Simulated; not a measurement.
# ZrRb2Cl6, r2SCAN: a self-consistent calculation at fixed positions

Program: an electronic-structure code (development build), plane waves with its own PAW datasets. The cell is strained, with displaced atoms. It was generated, and needn't be a real material.

## Input

Lengths are in Å, energies in eV and positions fractional. Keys for the starting density, mixing and convergence are left out.

```yaml
crystal:
  lattice:
    - [0.044903, 4.944639, 4.870352]
    - [5.040909, -0.117339, 5.032594]
    - [5.088898, 5.154869, -0.165327]
  atoms:
    - { symbol: Zr, position: [0.990211, 0.989657, 0.010638] }
    - { symbol: Rb, position: [0.24999, 0.258659, 0.262566] }
    - { symbol: Rb, position: [0.786749, 0.733864, 0.708423] }
    - { symbol: Cl, position: [0.786406, 0.249275, 0.212805] }
    - { symbol: Cl, position: [0.270792, 0.79985, 0.200053] }
    - { symbol: Cl, position: [0.254272, 0.746985, 0.767766] }
    - { symbol: Cl, position: [0.760033, 0.254732, 0.739756] }
    - { symbol: Cl, position: [0.244672, 0.262897, 0.769507] }
    - { symbol: Cl, position: [0.717964, 0.780737, 0.247472] }
kpoints:
  mp_grid: { grid: [3, 3, 3], shift: [0.0, 0.0, 0.5] }
magnetization:
  spin_polarized: false
scf:
  occupations: { method: fermi_dirac }
  lower_state_search: "off"
hamiltonian:
  pseudopotentials: { kind: paw }
  xc: r2scan
basis:
  ecutwfc: 500
```

## Result

- Free energy: -17272.1106 eV per cell, -1919.1234 eV per atom (its zero depends on the PAW datasets)
- Energy extrapolated to zero smearing: -17272.1106 eV per cell
- Valence electrons: 72
- k-points at the start of the run: 14
- Spin: not polarised

Electrons near each atom are the smooth valence density's integral over a sphere (radii in Å: Zr 1.40, Rb 1.40, Cl 1.28). The spheres may overlap, only waves up to 11 Å⁻¹ are summed, and the values aren't ionic charges.

| Atom | Electrons |
|---|---|
| Zr 1 | 9.97 |
| Rb 2 | 7.44 |
| Rb 3 | 7.44 |
| Cl 4 | 6.31 |
| Cl 5 | 6.28 |
| Cl 6 | 6.26 |
| Cl 7 | 6.24 |
| Cl 8 | 6.24 |
| Cl 9 | 6.27 |

Long-wave Fourier components of the smooth valence density, as the integral over the cell of the density times exp(-iG·r), in electrons:

| h k l | d, Å | Re | Im |
|---|---|---|---|
| 0 0 1 | 6.005 | 11.4 | -0.32 |
| 0 1 0 | 5.930 | 10.6 | 0.06 |
| 1 1 1 | 5.750 | 10.2 | 0.56 |
| 1 0 0 | 5.683 | 10.6 | 0.07 |
| 1 0 1 | 5.100 | 6.85 | -0.81 |
| 0 1 1 | 5.042 | 7.41 | -4.18 |
| 1 1 0 | 5.026 | 6.15 | -1.64 |
| 0 1 -1 | 3.701 | 9.16 | 3.65 |
| 1 1 2 | 3.619 | 7.98 | -1.29 |
| 1 2 1 | 3.560 | 7.72 | 1.18 |
| 1 0 -1 | 3.559 | 7.70 | -3.42 |
| 1 -1 0 | 3.553 | 7.77 | 1.32 |
| 2 1 1 | 3.470 | 7.99 | -0.72 |
| 1 0 2 | 3.140 | 9.89 | -0.83 |

This state isn't known to be the ground state.
